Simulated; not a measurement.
# F6CoSn, PBE +U: a self-consistent calculation at fixed positions

Program: an electronic-structure code (development build), plane waves with its own PAW datasets. The cell is strained, with displaced atoms. It was generated, and needn't be a real material.

## Input

Lengths are in Å, energies in eV and positions fractional. Keys for the starting density, mixing and convergence are left out.

```yaml
crystal:
  lattice:
    - [5.40972, -0.022102, -0.027933]
    - [-2.724001, 4.676507, 0.037173]
    - [-0.012135, -3.086417, 4.737601]
  atoms:
    - { symbol: F, position: [0.424601, 0.254613, 0.243705] }
    - { symbol: F, position: [0.062737, 0.434979, 0.270101] }
    - { symbol: F, position: [0.801388, 0.804553, 0.226467] }
    - { symbol: F, position: [0.615441, 0.785375, 0.76641] }
    - { symbol: F, position: [0.995489, 0.596988, 0.758091] }
    - { symbol: F, position: [0.190861, 0.158156, 0.772174] }
    - { symbol: Co, position: [0.492585, 0.977822, 0.487857] }
    - { symbol: Sn, position: [0.034061, 0.026532, 0.013922] }
kpoints:
  mp_grid: { grid: [4, 5, 4], shift: [0.5, 0.0, 0.5] }
magnetization:
  spin_polarized: true
scf:
  occupations: { method: fermi_dirac }
hamiltonian:
  pseudopotentials: { kind: paw }
  xc: pbe
  hubbard:
    projectors: all-electron-ortho-atomic
    sites: [{ species: Co, l: d, u_eff: 4.33 }]
basis:
  ecutwfc: 420
```

## Result

- Free energy: -15997.8277 eV per cell, -1999.7285 eV per atom (its zero depends on the PAW datasets)
- Energy extrapolated to zero smearing: -15997.8277 eV per cell
- Valence electrons: 73
- k-points at the start of the run: 40
- Spin: collinear
- Total spin moment of the cell: about 3.0 μB

Electrons near each atom are the smooth valence density's integral over a sphere (radii in Å: F 0.96, Co 1.39, Sn 1.40). The spheres may overlap, only waves up to 11 Å⁻¹ are summed, and the values aren't ionic charges. The spin moments are the program's own, from other spheres that don't overlap.

| Atom | Electrons | Spin moment, μB |
|---|---|---|
| F 1 | 6.74 | 0.01 |
| F 2 | 6.73 | 0.01 |
| F 3 | 6.66 | 0.01 |
| F 4 | 6.68 | 0.01 |
| F 5 | 6.70 | 0.01 |
| F 6 | 6.77 | 0.01 |
| Co 7 | 15.20 | 2.76 |
| Sn 8 | 13.25 | 0.00 |

Eigenvalues of the Hubbard occupation matrices (spin up; spin down):

- Co 7 3d: 1.00 1.00 1.00 1.00 1.00; 0.01 0.04 0.05 1.00 1.00

Long-wave Fourier components of the smooth valence density, as the integral over the cell of the density times exp(-iG·r), in electrons:

| h k l | d, Å | Re | Im |
|---|---|---|---|
| 0 0 1 | 4.753 | -1.52 | -1.94 |
| 1 -1 0 | 4.479 | 5.43 | 0.45 |
| 1 0 0 | 4.427 | 2.05 | -3.62 |
| 0 1 -1 | 4.421 | 5.00 | -4.12 |
| 0 1 0 | 3.921 | 18.7 | 1.93 |
| 1 0 -1 | 3.910 | 20.4 | -2.62 |
| 1 -1 1 | 3.897 | 24.0 | -2.91 |
| 1 -1 -1 | 2.859 | 22.8 | -1.51 |
| 1 0 1 | 2.827 | 20.5 | 1.24 |
| 0 1 -2 | 2.819 | 21.7 | -0.21 |
| 1 -2 1 | 2.706 | 6.19 | 1.11 |
| 2 -1 0 | 2.705 | 6.12 | 0.12 |
| 1 1 -1 | 2.687 | 5.45 | -0.85 |
| 0 1 1 | 2.444 | -8.95 | -0.68 |

This state isn't known to be the ground state.
